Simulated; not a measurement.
# Cu2Mn4S8, PBE +U: a self-consistent calculation at fixed positions

Program: an electronic-structure code (development build), plane waves with its own PAW datasets. The cell is a slab in vacuum. It was generated, and needn't be a real material.

## Input

Lengths are in Å, energies in eV and positions fractional. Keys for the starting density, mixing and convergence are left out.

```yaml
crystal:
  lattice:
    - [6.799158, 0.0, 0.0]
    - [3.219678, 5.985255, 0.0]
    - [0.0, 0.0, 17.134908]
  atoms:
    - { symbol: Cu, position: [0.90475, 0.920995, 0.087546], spin: 1.0 }
    - { symbol: Cu, position: [0.567624, 0.610854, 0.164171], spin: 1.0 }
    - { symbol: Mn, position: [0.06578, 0.618271, 0.289874], spin: 4.5 }
    - { symbol: Mn, position: [0.559811, 0.127366, 0.291437], spin: 4.5 }
    - { symbol: Mn, position: [0.070162, 0.103079, 0.288022], spin: 4.5 }
    - { symbol: Mn, position: [0.246441, 0.259584, 0.129945], spin: 4.5 }
    - { symbol: S, position: [0.385672, 0.434791, 0.219211] }
    - { symbol: S, position: [0.901741, 0.944443, 0.214642] }
    - { symbol: S, position: [0.388008, 0.939803, 0.216581] }
    - { symbol: S, position: [0.549015, 0.096596, 0.051536] }
    - { symbol: S, position: [0.104095, 0.070166, 0.042588] }
    - { symbol: S, position: [0.926615, 0.419777, 0.203009] }
    - { symbol: S, position: [0.09129, 0.559192, 0.040885] }
    - { symbol: S, position: [0.586123, 0.576455, 0.033492] }
kpoints:
  mp_grid: { grid: [3, 3, 1], shift: [0.5, 0.5, 0.0] }
magnetization:
  spin_polarized: true
scf:
  occupations: { method: cold, width: 0.2268 }
hamiltonian:
  pseudopotentials: { kind: paw }
  xc: pbe
  hubbard:
    projectors: all-electron-ortho-atomic
    sites: [{ species: Cu, l: d, u_eff: 4.33 }]
basis:
  ecutwfc: 420
```

## Result

- Free energy: -36058.6296 eV per cell, -2575.6164 eV per atom (its zero depends on the PAW datasets)
- Energy extrapolated to zero smearing: -36058.6562 eV per cell
- Valence electrons: 146
- k-points at the start of the run: 5
- Spin: collinear
- Total spin moment of the cell: about 1.6 μB

Electrons near each atom are the smooth valence density's integral over a sphere (radii in Å: Cu 1.40, Mn 1.40, S 1.32). The spheres may overlap, only waves up to 11 Å⁻¹ are summed, and the values aren't ionic charges. The spin moments are the program's own, from other spheres that don't overlap.

| Atom | Electrons | Spin moment, μB |
|---|---|---|
| Cu 1 | 18.98 | -0.07 |
| Cu 2 | 18.95 | 0.03 |
| Mn 3 | 14.14 | 3.70 |
| Mn 4 | 14.15 | -3.59 |
| Mn 5 | 14.26 | 3.58 |
| Mn 6 | 14.68 | -2.42 |
| S 7 | 5.53 | 0.03 |
| S 8 | 5.49 | 0.01 |
| S 9 | 5.49 | 0.02 |
| S 10 | 5.16 | -0.13 |
| S 11 | 5.09 | -0.14 |
| S 12 | 5.43 | 0.02 |
| S 13 | 5.06 | -0.13 |
| S 14 | 4.91 | 0.23 |

Long-wave Fourier components of the smooth valence density, as its integral over the cell times exp(-iG·r), in electrons:

| h k l | d, Å | Re | Im |
|---|---|---|---|
| 0 0 1 | 17.135 | 53.0 | -108 |
| 0 0 2 | 8.568 | -39.3 | -46.8 |
| 1 0 0 | 5.988 | 10.7 | -5.42 |
| 0 1 0 | 5.985 | 11.1 | -4.00 |
| 1 1 0 | 5.835 | -3.20 | 12.3 |
| 0 0 3 | 5.712 | -0.98 | 4.01 |
| 1 0 1 | 5.653 | -4.58 | -3.17 |
| 1 0 -1 | 5.653 | 7.61 | 8.87 |
| 0 1 1 | 5.651 | -2.70 | -1.61 |
| 0 1 -1 | 5.651 | 7.65 | 11.3 |
| 1 1 1 | 5.524 | 9.05 | 4.73 |
| 1 1 -1 | 5.524 | -5.80 | -2.62 |
| 1 0 2 | 4.908 | 6.24 | 12.3 |
| 1 0 -2 | 4.908 | -1.23 | 2.05 |

This state isn't known to be the ground state.
